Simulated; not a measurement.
# Mn3O8Cd2, a composed functional +U: a self-consistent calculation at fixed positions

Program: an electronic-structure code (development build), plane waves with its own PAW datasets. The cell matches entry 1528776 of the Crystallography Open Database, at 0.994 times its volume per atom.

## Input

Lengths are in Å, energies in eV and positions fractional. Keys for the starting density, mixing and convergence are left out.

```yaml
crystal:
  lattice:
    - [5.39163968, 2.89789406, 0.0]
    - [5.39163968, -2.89789406, 0.0]
    - [1.64368671, 0.0, -4.63904541]
  atoms:
    - { symbol: Mn, position: [0.261, 0.739, 0.0], spin: 4.5 }
    - { symbol: Mn, position: [0.739, 0.261, 0.0], spin: 4.5 }
    - { symbol: O, position: [0.082, 0.082, 0.101] }
    - { symbol: O, position: [0.918, 0.918, 0.899] }
    - { symbol: Mn, position: [0.0, 0.0, 0.5], spin: 4.5 }
    - { symbol: O, position: [0.324, 0.858, 0.61] }
    - { symbol: O, position: [0.142, 0.676, 0.39] }
    - { symbol: O, position: [0.676, 0.142, 0.39] }
    - { symbol: O, position: [0.858, 0.324, 0.61] }
    - { symbol: Cd, position: [0.7202, 0.7202, 0.343] }
    - { symbol: Cd, position: [0.2798, 0.2798, 0.657] }
    - { symbol: O, position: [0.601, 0.601, 0.066] }
    - { symbol: O, position: [0.399, 0.399, 0.934] }
kpoints:
  mp_grid: { grid: [4, 4, 4], shift: [0.0, 0.0, 0.0] }
magnetization:
  spin_polarized: true
scf:
  occupations: { method: methfessel_paxton, width: 0.1507 }
hamiltonian:
  pseudopotentials: { kind: paw }
  xc:
    exchange: { pbe: { weight: 1.0, kappa: 0.846, mu: 0.1517 } }
    correlation: { lda: 1.0 }
  hubbard:
    projectors: all-electron-ortho-atomic
    sites: [{ species: Mn, l: d, u_eff: 3.61 }]
basis:
  ecutwfc: 420
```

## Result

- Free energy: -32763.5581 eV per cell, -2520.2737 eV per atom (its zero depends on the PAW datasets)
- Energy extrapolated to zero smearing: -32763.5581 eV per cell
- Valence electrons: 133
- k-points at the start of the run: 24
- Spin: collinear
- Total spin moment of the cell: about 9.0 μB

Electrons near each atom are the smooth valence density's integral over a sphere (radii in Å: Mn 1.40, O 0.95, Cd 1.40). The spheres may overlap, only waves up to 11 Å⁻¹ are summed, and the values aren't ionic charges. The spin moments are the program's own, from other spheres that don't overlap.

| Atom | Electrons | Spin moment, μB |
|---|---|---|
| Mn 1 | 16.22 | 2.56 |
| Mn 2 | 16.22 | 2.56 |
| O 3 | 5.81 | -0.06 |
| O 4 | 5.81 | -0.06 |
| Mn 5 | 16.33 | 2.59 |
| O 6 | 5.78 | -0.01 |
| O 7 | 5.78 | -0.01 |
| O 8 | 5.78 | -0.01 |
| O 9 | 5.78 | -0.01 |
| Cd 10 | 18.70 | 0.01 |
| Cd 11 | 18.70 | 0.01 |
| O 12 | 5.75 | 0.01 |
| O 13 | 5.75 | 0.01 |

Long-wave Fourier components of the smooth valence density, as its integral over the cell times exp(-iG·r), in electrons:

| h k l | d, Å | Re | Im |
|---|---|---|---|
| 1 1 0 | 5.082 | 24.5 | 0.00 |
| 0 1 0 | 5.035 | 7.19 | 0.00 |
| 1 0 0 | 5.035 | 7.19 | 0.00 |
| 0 0 1 | 4.639 | -4.03 | 0.00 |
| 1 1 1 | 4.194 | 21.9 | 0.00 |
| 0 1 1 | 3.733 | 13.5 | 0.00 |
| 1 0 1 | 3.733 | 13.5 | 0.00 |
| 0 1 -1 | 3.161 | -33.7 | 0.00 |
| 1 0 -1 | 3.161 | -33.7 | 0.00 |
| 1 1 -1 | 2.968 | 29.8 | 0.00 |
| 1 2 0 | 2.925 | 25.5 | 0.00 |
| 2 1 0 | 2.925 | 25.5 | 0.00 |
| 1 -1 0 | 2.898 | 17.1 | 0.00 |
| 1 2 1 | 2.877 | -35.0 | 0.00 |

This state isn't known to be the ground state.
